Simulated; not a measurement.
# YPd2Sn, r2SCAN: a self-consistent calculation at fixed positions

Program: an electronic-structure code (development build), plane waves with its own PAW datasets. The cell matches entry 1523938 of the Crystallography Open Database, at 0.987 times its volume per atom.

## Input

Lengths are in Å, energies in eV and positions fractional. Keys for the starting density, mixing and convergence are left out.

```yaml
crystal:
  lattice:
    - [0.0, 3.33606152, 3.33606152]
    - [3.33606152, 0.0, 3.33606152]
    - [3.33606152, 3.33606152, 0.0]
  atoms:
    - { symbol: "Y", position: [0.5, 0.5, 0.5] }
    - { symbol: Pd, position: [0.25, 0.25, 0.25] }
    - { symbol: Pd, position: [0.75, 0.75, 0.75] }
    - { symbol: Sn, position: [0.0, 0.0, 0.0] }
kpoints:
  mp_grid: { grid: [5, 5, 5], shift: [0.0, 0.0, 0.0] }
magnetization:
  spin_polarized: false
scf:
  occupations: { method: fermi_dirac }
  lower_state_search: "off"
hamiltonian:
  pseudopotentials: { kind: paw }
  xc: r2scan
basis:
  ecutwfc: 500
```

## Result

- Free energy: -23873.4024 eV per cell, -5968.3506 eV per atom (its zero depends on the PAW datasets)
- Energy extrapolated to zero smearing: -23873.3685 eV per cell
- Valence electrons: 61
- k-points at the start of the run: 10
- Spin: not polarised

Electrons near each atom are the smooth valence density's integral over a sphere (radii in Å: Y 1.40, Pd 1.40, Sn 1.40). The spheres may overlap, only waves up to 11 Å⁻¹ are summed, and the values aren't ionic charges.

| Atom | Electrons |
|---|---|
| Y 1 | 8.98 |
| Pd 2 | 17.41 |
| Pd 3 | 17.41 |
| Sn 4 | 12.35 |

Long-wave Fourier components of the smooth valence density, as its integral over the cell times exp(-iG·r), in electrons:

| h k l | d, Å | Re | Im |
|---|---|---|---|
| 0 0 1 | 3.852 | 3.11 | 0.00 |
| 0 1 0 | 3.852 | 3.11 | 0.00 |
| 1 0 0 | 3.852 | 3.11 | 0.00 |
| 1 1 1 | 3.852 | 3.11 | 0.00 |
| 0 1 1 | 3.336 | -10.5 | 0.00 |
| 1 0 1 | 3.336 | -10.5 | 0.00 |
| 1 1 0 | 3.336 | -10.5 | 0.00 |
| 0 1 -1 | 2.359 | 28.6 | 0.00 |
| 1 0 -1 | 2.359 | 28.6 | 0.00 |
| 1 1 2 | 2.359 | 28.6 | 0.00 |
| 1 -1 0 | 2.359 | 28.6 | 0.00 |
| 1 2 1 | 2.359 | 28.6 | 0.00 |
| 2 1 1 | 2.359 | 28.6 | 0.00 |
| 0 1 2 | 2.012 | 2.38 | 0.00 |

This state isn't known to be the ground state.
